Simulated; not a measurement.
# Nb2CaZn2, PBE: a self-consistent calculation at fixed positions

Program: an electronic-structure code (development build), plane waves with its own PAW datasets. The cell is a known structure type with other elements put in, at an estimated volume. It was generated, and needn't be a real material.

## Input

Lengths are in Å, energies in eV and positions fractional. Keys for the starting density, mixing and convergence are left out.

```yaml
crystal:
  lattice:
    - [4.002601, 0.0, 0.0]
    - [-2.001301, 3.466357, 0.0]
    - [0.0, 0.0, 6.741527]
  atoms:
    - { symbol: Nb, position: [0.3333, 0.6667, 0.2583] }
    - { symbol: Nb, position: [0.6667, 0.3333, 0.7417] }
    - { symbol: Ca, position: [0.0, 0.0, 0.0] }
    - { symbol: Zn, position: [0.3333, 0.6667, 0.6303] }
    - { symbol: Zn, position: [0.6667, 0.3333, 0.3697] }
kpoints:
  mp_grid: { grid: [5, 5, 3], shift: [0.0, 0.0, 0.5] }
magnetization:
  spin_polarized: false
scf:
  occupations: { method: fermi_dirac }
  lower_state_search: "off"
hamiltonian:
  pseudopotentials: { kind: paw }
  xc: pbe
basis:
  ecutwfc: 420
```

## Result

- Free energy: -17553.0635 eV per cell, -3510.6127 eV per atom (its zero depends on the PAW datasets)
- Energy extrapolated to zero smearing: -17552.9820 eV per cell
- Valence electrons: 60
- k-points at the start of the run: 24
- Spin: not polarised

Electrons near each atom are the smooth valence density's integral over a sphere (radii in Å: Nb 1.40, Ca 1.40, Zn 1.40). The spheres may overlap, only waves up to 11 Å⁻¹ are summed, and the values aren't ionic charges.

| Atom | Electrons |
|---|---|
| Nb 1 | 11.52 |
| Nb 2 | 11.52 |
| Ca 3 | 8.79 |
| Zn 4 | 11.82 |
| Zn 5 | 11.82 |

Long-wave Fourier components of the smooth valence density, as its integral over the cell times exp(-iG·r), in electrons:

| h k l | d, Å | Re | Im |
|---|---|---|---|
| 0 0 1 | 6.742 | -7.66 | 0.00 |
| 0 1 0 | 3.466 | -10.5 | 0.00 |
| 1 0 0 | 3.466 | -10.5 | 0.00 |
| 1 -1 0 | 3.466 | -10.6 | 0.00 |
| 0 0 2 | 3.371 | -10.2 | 0.00 |
| 1 0 1 | 3.083 | 10.7 | 0.00 |
| 1 0 -1 | 3.083 | 13.1 | 0.00 |
| 0 1 1 | 3.083 | 13.1 | 0.00 |
| 0 1 -1 | 3.083 | 10.7 | 0.00 |
| 1 -1 1 | 3.083 | 13.1 | 0.00 |
| 1 -1 -1 | 3.083 | 10.7 | 0.00 |
| 0 1 2 | 2.417 | 21.8 | 0.00 |
| 0 1 -2 | 2.417 | -1.46 | 0.00 |
| 1 0 2 | 2.417 | -1.46 | 0.00 |

This state isn't known to be the ground state.
